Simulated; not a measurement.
# SrGeO3, PBE: a self-consistent calculation at fixed positions

Program: an electronic-structure code (development build), plane waves with its own PAW datasets. The cell is strained, with displaced atoms. It was generated, and needn't be a real material.

## Input

Lengths are in Å, energies in eV and positions fractional. Keys for the starting density, mixing and convergence are left out.

```yaml
crystal:
  lattice:
    - [3.810538, 0.016857, 0.025229]
    - [0.016857, 3.830891, -0.021785]
    - [0.025229, -0.021785, 3.802154]
  atoms:
    - { symbol: Sr, position: [0.973788, 0.957234, 0.982017] }
    - { symbol: Ge, position: [0.50705, 0.527586, 0.480711] }
    - { symbol: O, position: [0.005503, 0.47001, 0.512004] }
    - { symbol: O, position: [0.515248, 0.971917, 0.478877] }
    - { symbol: O, position: [0.476904, 0.497949, 0.016326] }
kpoints:
  mp_grid: { grid: [5, 5, 5], shift: [0.0, 0.0, 0.0] }
magnetization:
  spin_polarized: false
scf:
  occupations: { method: fermi_dirac }
  lower_state_search: "off"
hamiltonian:
  pseudopotentials: { kind: paw }
  xc: pbe
basis:
  ecutwfc: 420
```

## Result

- Free energy: -9544.2601 eV per cell, -1908.8520 eV per atom (its zero depends on the PAW datasets)
- Energy extrapolated to zero smearing: -9544.2589 eV per cell
- Valence electrons: 42
- k-points at the start of the run: 63
- Spin: not polarised

Electrons near each atom are the smooth valence density's integral over a sphere (radii in Å: Sr 1.40, Ge 1.40, O 0.95). The spheres may overlap, only waves up to 11 Å⁻¹ are summed, and the values aren't ionic charges.

| Atom | Electrons |
|---|---|
| Sr 1 | 8.15 |
| Ge 2 | 14.70 |
| O 3 | 5.76 |
| O 4 | 5.85 |
| O 5 | 5.81 |

Long-wave Fourier components of the smooth valence density, as the integral over the cell of the density times exp(-iG·r), in electrons:

| h k l | d, Å | Re | Im |
|---|---|---|---|
| 0 1 0 | 3.831 | -9.78 | 3.33 |
| 1 0 0 | 3.810 | -9.73 | 1.03 |
| 0 0 1 | 3.802 | -9.66 | -1.43 |
| 0 1 -1 | 2.714 | 8.21 | -1.59 |
| 1 1 0 | 2.713 | 8.19 | -0.58 |
| 1 0 1 | 2.709 | 8.62 | 2.26 |
| 1 -1 0 | 2.689 | 8.85 | 3.39 |
| 0 1 1 | 2.683 | 8.58 | 0.58 |
| 1 0 -1 | 2.673 | 8.58 | -3.44 |
| 1 -1 1 | 2.214 | 5.53 | -3.38 |
| 1 1 1 | 2.210 | 4.96 | 3.48 |
| 1 1 -1 | 2.207 | 5.52 | 5.08 |
| 1 -1 -1 | 2.178 | 4.76 | -1.73 |
| 0 2 0 | 1.915 | 16.6 | 0.74 |

This state isn't known to be the ground state.
